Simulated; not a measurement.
# Pd8S8, RPBE: a self-consistent calculation at fixed positions

Program: an electronic-structure code (development build), plane waves with its own PAW datasets. The cell matches entry 9008963 of the Crystallography Open Database, at 1.022 times its volume per atom.

## Input

Lengths are in Å, energies in eV and positions fractional. Keys for the starting density, mixing and convergence are left out.

```yaml
crystal:
  lattice:
    - [6.47621137, 0.0, 0.0]
    - [0.0, 6.47621137, 0.0]
    - [0.0, 0.0, 6.65703797]
  atoms:
    - { symbol: Pd, position: [0.0, 0.0, 0.25] }
    - { symbol: Pd, position: [0.0, 0.0, 0.75] }
    - { symbol: Pd, position: [0.0, 0.5, 0.0] }
    - { symbol: Pd, position: [0.5, 0.0, 0.5] }
    - { symbol: Pd, position: [0.48, 0.25, 0.5] }
    - { symbol: Pd, position: [0.75, 0.48, 0.0] }
    - { symbol: Pd, position: [0.52, 0.75, 0.5] }
    - { symbol: Pd, position: [0.25, 0.52, 0.0] }
    - { symbol: S, position: [0.19, 0.32, 0.23] }
    - { symbol: S, position: [0.68, 0.19, 0.73] }
    - { symbol: S, position: [0.81, 0.68, 0.23] }
    - { symbol: S, position: [0.32, 0.81, 0.73] }
    - { symbol: S, position: [0.81, 0.68, 0.77] }
    - { symbol: S, position: [0.32, 0.81, 0.27] }
    - { symbol: S, position: [0.19, 0.32, 0.77] }
    - { symbol: S, position: [0.68, 0.19, 0.27] }
kpoints:
  mp_grid: { grid: [3, 3, 3], shift: [0.0, 0.0, 0.5] }
magnetization:
  spin_polarized: false
scf:
  occupations: { method: gaussian, width: 0.202 }
  lower_state_search: "off"
hamiltonian:
  pseudopotentials: { kind: paw }
  xc: rpbe
basis:
  ecutwfc: 420
```

## Result

- Free energy: -63011.6767 eV per cell, -3938.2298 eV per atom (its zero depends on the PAW datasets)
- Energy extrapolated to zero smearing: -63011.5190 eV per cell
- Valence electrons: 192
- k-points at the start of the run: 6
- Spin: not polarised

Electrons near each atom are the smooth valence density's integral over a sphere (radii in Å: Pd 1.40, S 1.32). The spheres may overlap, only waves up to 11 Å⁻¹ are summed, and the values aren't ionic charges.

| Atom | Electrons |
|---|---|
| Pd 1 | 17.31 |
| Pd 2 | 17.31 |
| Pd 3 | 24.54 |
| Pd 4 | 24.54 |
| Pd 5 | 21.19 |
| Pd 6 | 21.19 |
| Pd 7 | 21.19 |
| Pd 8 | 21.19 |
| S 9 | 5.83 |
| S 10 | 5.83 |
| S 11 | 5.83 |
| S 12 | 5.83 |
| S 13 | 5.83 |
| S 14 | 5.83 |
| S 15 | 5.83 |
| S 16 | 5.83 |

Long-wave Fourier components of the smooth valence density, as its integral over the cell times exp(-iG·r), in electrons:

| h k l | d, Å | Re | Im |
|---|---|---|---|
| 0 1 0 | 6.476 | -0.67 | 0.00 |
| 1 0 0 | 6.476 | -0.67 | 0.00 |
| 0 1 1 | 4.642 | -59.9 | 0.00 |
| 0 1 -1 | 4.642 | -59.9 | 0.00 |
| 1 0 1 | 4.642 | 59.9 | 0.00 |
| 1 0 -1 | 4.642 | 59.9 | 0.00 |
| 1 1 0 | 4.579 | -5.25 | 0.00 |
| 1 -1 0 | 4.579 | -5.25 | 0.00 |
| 1 1 1 | 3.773 | 3.46 | 0.00 |
| 1 1 -1 | 3.773 | 3.46 | 0.00 |
| 1 -1 1 | 3.773 | -3.46 | 0.00 |
| 1 -1 -1 | 3.773 | -3.46 | 0.00 |
| 0 0 2 | 3.329 | 25.8 | 0.00 |
| 0 2 0 | 3.238 | 32.3 | 0.00 |

This state isn't known to be the ground state.
